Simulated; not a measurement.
# Os2N2, a composed functional: a self-consistent calculation at fixed positions

Program: an electronic-structure code (development build), plane waves with its own PAW datasets. The cell is a known structure type with other elements put in, then strained and with its atoms displaced. It was generated, and needn't be a real material.

## Input

Lengths are in Å, energies in eV and positions fractional. Keys for the starting density, mixing and convergence are left out.

```yaml
crystal:
  lattice:
    - [3.365958, -0.081756, -0.041364]
    - [-1.753782, 2.688117, 0.030449]
    - [-0.066184, 0.018045, 5.000846]
  atoms:
    - { symbol: Os, position: [0.371894, 0.710168, 0.002401] }
    - { symbol: Os, position: [0.710784, 0.372912, 0.497405] }
    - { symbol: "N", position: [0.345036, 0.596085, 0.359407] }
    - { symbol: "N", position: [0.713731, 0.321271, 0.864515] }
kpoints:
  mp_grid: { grid: [6, 7, 4], shift: [0.5, 0.5, 0.0] }
magnetization:
  spin_polarized: false
scf:
  occupations: { method: fermi_dirac }
  lower_state_search: "off"
hamiltonian:
  pseudopotentials: { kind: paw }
  xc: { exchange: b88, correlation: lyp }
basis:
  ecutwfc: 420
```

## Result

- Free energy: -23584.5314 eV per cell, -5896.1329 eV per atom (its zero depends on the PAW datasets)
- Energy extrapolated to zero smearing: -23584.5000 eV per cell
- Valence electrons: 42
- k-points at the start of the run: 84
- Spin: not polarised

Electrons near each atom are the smooth valence density's integral over a sphere (radii in Å: Os 1.40, N 1.02). The spheres may overlap, only waves up to 11 Å⁻¹ are summed, and the values aren't ionic charges.

| Atom | Electrons |
|---|---|
| Os 1 | 15.99 |
| Os 2 | 15.69 |
| N 3 | 5.43 |
| N 4 | 5.54 |

Long-wave Fourier components of the smooth valence density, as its integral over the cell times exp(-iG·r), in electrons:

| h k l | d, Å | Re | Im |
|---|---|---|---|
| 0 0 1 | 5.000 | 0.11 | -0.49 |
| 1 -1 0 | 2.905 | -11.8 | 1.14 |
| 1 0 0 | 2.774 | -10.3 | 2.52 |
| 0 1 0 | 2.645 | -11.2 | 1.05 |
| 1 -1 -1 | 2.540 | -5.11 | 11.3 |
| 0 0 2 | 2.500 | 13.9 | 5.66 |
| 1 -1 1 | 2.485 | 2.05 | 7.93 |
| 1 0 -1 | 2.444 | 1.20 | -9.68 |
| 1 0 1 | 2.408 | -6.34 | -7.80 |
| 0 1 1 | 2.344 | 6.63 | 9.69 |
| 0 1 -1 | 2.332 | 0.61 | 7.85 |
| 1 -1 -2 | 1.919 | -4.34 | 1.18 |
| 1 0 -2 | 1.873 | -3.50 | 2.52 |
| 1 -1 2 | 1.871 | -5.12 | -1.63 |

This state isn't known to be the ground state.
